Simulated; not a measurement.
# SnCoS4Cu2, r2SCAN +U: a self-consistent calculation at fixed positions

Program: an electronic-structure code (development build), plane waves with its own PAW datasets. The cell is strained, with displaced atoms. It was generated, and needn't be a real material.

## Input

Lengths are in Å, energies in eV and positions fractional. Keys for the starting density, mixing and convergence are left out.

```yaml
crystal:
  lattice:
    - [-0.010381, 5.406048, 0.013039]
    - [5.563067, -0.010381, 0.078007]
    - [2.698351, 2.684798, -5.376186]
  atoms:
    - { symbol: Sn, position: [0.489033, 0.511106, 0.018128] }
    - { symbol: Co, position: [0.975918, 0.037999, 0.980809] }
    - { symbol: S, position: [0.322548, 0.345848, 0.794164] }
    - { symbol: S, position: [0.595627, 0.082108, 0.323721] }
    - { symbol: S, position: [0.880452, 0.860476, 0.767843] }
    - { symbol: S, position: [0.072996, 0.611519, 0.284181] }
    - { symbol: Cu, position: [0.792842, 0.268469, 0.480397] }
    - { symbol: Cu, position: [0.246285, 0.72579, 0.514921] }
kpoints:
  mp_grid: { grid: [4, 4, 4], shift: [0.0, 0.0, 0.0] }
magnetization:
  spin_polarized: true
scf:
  occupations: { method: fermi_dirac, width: 0.0179 }
hamiltonian:
  pseudopotentials: { kind: paw }
  xc: r2scan
  hubbard:
    projectors: all-electron-ortho-atomic
    sites:
      - { species: Co, l: d, u_eff: 1.77 }
      - { species: Cu, l: d, u_eff: 2.24 }
basis:
  ecutwfc: 500
```

## Result

- Free energy: -28057.3519 eV per cell, -3507.1690 eV per atom (its zero depends on the PAW datasets)
- Energy extrapolated to zero smearing: -28057.3519 eV per cell
- Valence electrons: 93
- k-points at the start of the run: 36
- Spin: collinear
- Total spin moment of the cell: about 3.0 μB

Electrons near each atom are the smooth valence density's integral over a sphere (radii in Å: Sn 1.40, Co 1.39, S 1.32, Cu 1.40). The spheres may overlap, only waves up to 11 Å⁻¹ are summed, and the values aren't ionic charges. The spin moments are the program's own, from other spheres that don't overlap.

| Atom | Electrons | Spin moment, μB |
|---|---|---|
| Sn 1 | 12.24 | 0.01 |
| Co 2 | 16.49 | 2.32 |
| S 3 | 5.53 | 0.05 |
| S 4 | 5.39 | 0.07 |
| S 5 | 5.51 | 0.03 |
| S 6 | 5.62 | 0.04 |
| Cu 7 | 18.89 | 0.04 |
| Cu 8 | 18.70 | 0.05 |

Long-wave Fourier components of the smooth valence density, as the integral over the cell of the density times exp(-iG·r), in electrons:

| h k l | d, Å | Re | Im |
|---|---|---|---|
| 0 0 1 | 5.420 | -9.39 | 0.35 |
| 0 1 0 | 5.006 | -0.25 | -2.43 |
| 0 1 1 | 4.892 | 4.49 | 0.27 |
| 1 0 0 | 4.847 | 10.3 | 0.41 |
| 1 0 1 | 4.828 | 3.92 | 3.86 |
| 1 -1 0 | 3.884 | -9.41 | 10.6 |
| 1 1 1 | 3.869 | -8.13 | 2.22 |
| 1 1 0 | 3.184 | 45.8 | 6.60 |
| 1 -1 1 | 3.182 | 51.7 | 13.8 |
| 1 -1 -1 | 3.133 | 52.9 | -9.72 |
| 1 1 2 | 3.115 | 48.3 | -13.1 |
| 0 1 -1 | 3.070 | 9.34 | -5.12 |
| 1 0 -1 | 3.011 | -3.04 | -1.35 |
| 1 0 2 | 2.997 | -0.04 | 5.74 |

This state isn't known to be the ground state.
